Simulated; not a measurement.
# Si2Cu2Sr, a composed functional: a self-consistent calculation at fixed positions

Program: an electronic-structure code (development build), plane waves with its own PAW datasets. The cell is a known structure type with other elements put in, at an estimated volume. It was generated, and needn't be a real material.

## Input

Lengths are in Å, energies in eV and positions fractional. Keys for the starting density, mixing and convergence are left out.

```yaml
crystal:
  lattice:
    - [0.0, 4.181365, 0.0]
    - [4.181365, 0.0, 0.0]
    - [2.090682, 2.090682, -5.002363]
  atoms:
    - { symbol: Si, position: [0.389, 0.389, 0.222], spin: 0.0 }
    - { symbol: Si, position: [0.611, 0.611, 0.778], spin: 0.0 }
    - { symbol: Cu, position: [0.75, 0.25, 0.5], spin: 1.0 }
    - { symbol: Cu, position: [0.25, 0.75, 0.5], spin: 1.0 }
    - { symbol: Sr, position: [0.0, 0.0, 0.0], spin: 0.0 }
kpoints:
  mp_grid: { grid: [3, 3, 2], shift: [0, 0, 0] }
magnetization:
  spin_polarized: true
scf:
  occupations: { method: gaussian, width: 0.0816 }
hamiltonian:
  pseudopotentials: { kind: paw }
  xc:
    exchange: pbe
    correlation: pbe
    exx: { coeff: 0.189, omega: 0.185 }
basis:
  ecutwfc: 420
```

## Result

The hybrid ran on the mesh above. Its free energy and density were then corrected to a 5×5×4 mesh, by adding the change that a PBE run showed between the two meshes.

- Free energy: -18068.8554 eV per cell, -3613.7711 eV per atom (its zero depends on the PAW datasets)
- Valence electrons: 56
- k-points at the start of the run: 8
- Spin: collinear
- Total spin moment of the cell: about 0.1 μB

Electrons near each atom are the smooth valence density's integral over a sphere (radii in Å: Si 1.40, Cu 1.40, Sr 1.40). The spheres may overlap, only waves up to 11 Å⁻¹ are summed, and the values aren't ionic charges. The spin moments are the program's own, from other spheres that don't overlap.

| Atom | Electrons | Spin moment, μB |
|---|---|---|
| Si 1 | 3.57 | 0.01 |
| Si 2 | 3.57 | 0.01 |
| Cu 3 | 18.63 | 0.01 |
| Cu 4 | 18.63 | 0.01 |
| Sr 5 | 8.15 | 0.01 |

Long-wave Fourier components of the smooth valence density, as its integral over the cell times exp(-iG·r), in electrons:

| h k l | d, Å | Re | Im |
|---|---|---|---|
| 0 0 1 | 5.002 | -26.1 | 0.00 |
| 0 1 0 | 3.858 | 3.11 | 0.00 |
| 0 1 1 | 3.858 | 3.11 | 0.00 |
| 1 0 1 | 3.858 | 3.11 | 0.00 |
| 1 0 0 | 3.858 | 3.11 | 0.00 |
| 1 1 1 | 2.957 | -22.4 | 0.00 |
| 1 -1 0 | 2.957 | -22.4 | 0.00 |
| 0 1 2 | 2.607 | 4.41 | 0.00 |
| 0 1 -1 | 2.607 | 4.42 | 0.00 |
| 1 0 2 | 2.607 | 4.41 | 0.00 |
| 1 0 -1 | 2.607 | 4.42 | 0.00 |
| 1 1 0 | 2.545 | 30.8 | 0.00 |
| 1 1 2 | 2.545 | 30.7 | 0.00 |
| 1 -1 1 | 2.545 | 30.7 | 0.00 |

This state isn't known to be the ground state.
